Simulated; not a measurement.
# Nb2P2S2, r2SCAN: a self-consistent calculation at fixed positions

Program: an electronic-structure code (development build), plane waves with its own PAW datasets. The cell is a crystal's, with a point defect. It was generated, and needn't be a real material.

## Input

Lengths are in Å, energies in eV and positions fractional. Keys for the starting density, mixing and convergence are left out.

```yaml
crystal:
  lattice:
    - [-0.070919, -0.108339, 4.958631]
    - [3.465423, -0.01503, -0.051602]
    - [1.742202, 6.248276, -2.641314]
  atoms:
    - { symbol: Nb, position: [0.609936, 0.839551, 0.257517] }
    - { symbol: Nb, position: [0.358878, 0.127716, 0.755067] }
    - { symbol: P, position: [0.218938, 0.515083, 0.98673] }
    - { symbol: S, position: [0.72487, 0.480516, 0.005907] }
    - { symbol: S, position: [0.204371, 0.793149, 0.425035] }
    - { symbol: P, position: [0.784388, 0.212245, 0.546189] }
kpoints:
  mp_grid: { grid: [4, 5, 3], shift: [0.5, 0.0, 0.5] }
magnetization:
  spin_polarized: false
scf:
  occupations: { method: fermi_dirac }
  lower_state_search: "off"
hamiltonian:
  pseudopotentials: { kind: paw }
  xc: r2scan
basis:
  ecutwfc: 500
```

## Result

- Free energy: -12461.1857 eV per cell, -2076.8643 eV per atom (its zero depends on the PAW datasets)
- Energy extrapolated to zero smearing: -12461.1365 eV per cell
- Valence electrons: 48
- k-points at the start of the run: 30
- Spin: not polarised

Electrons near each atom are the smooth valence density's integral over a sphere (radii in Å: Nb 1.40, P 1.39, S 1.32). The spheres may overlap, only waves up to 11 Å⁻¹ are summed, and the values aren't ionic charges.

| Atom | Electrons |
|---|---|
| Nb 1 | 11.33 |
| Nb 2 | 11.25 |
| P 3 | 4.67 |
| S 4 | 5.51 |
| S 5 | 5.35 |
| P 6 | 4.63 |

Long-wave Fourier components of the smooth valence density, as the integral over the cell of the density times exp(-iG·r), in electrons:

| h k l | d, Å | Re | Im |
|---|---|---|---|
| 0 0 1 | 6.197 | 0.40 | -0.95 |
| 1 0 -1 | 4.671 | -12.8 | -0.17 |
| 1 0 0 | 4.532 | -11.4 | -1.22 |
| 0 1 0 | 3.345 | 5.35 | 1.58 |
| 0 1 1 | 3.328 | 7.23 | -0.27 |
| 1 0 -2 | 3.244 | 7.01 | 2.23 |
| 1 0 1 | 3.106 | 7.23 | 1.74 |
| 0 0 2 | 3.099 | -5.98 | 2.48 |
| 1 -1 -1 | 2.879 | -8.85 | -1.32 |
| 1 1 0 | 2.800 | -7.72 | -3.12 |
| 0 1 -1 | 2.667 | -14.4 | -1.84 |
| 0 1 2 | 2.642 | -12.1 | 0.08 |
| 1 -1 -2 | 2.629 | -4.31 | -0.26 |
| 1 -1 0 | 2.594 | -1.56 | -1.29 |

This state isn't known to be the ground state.
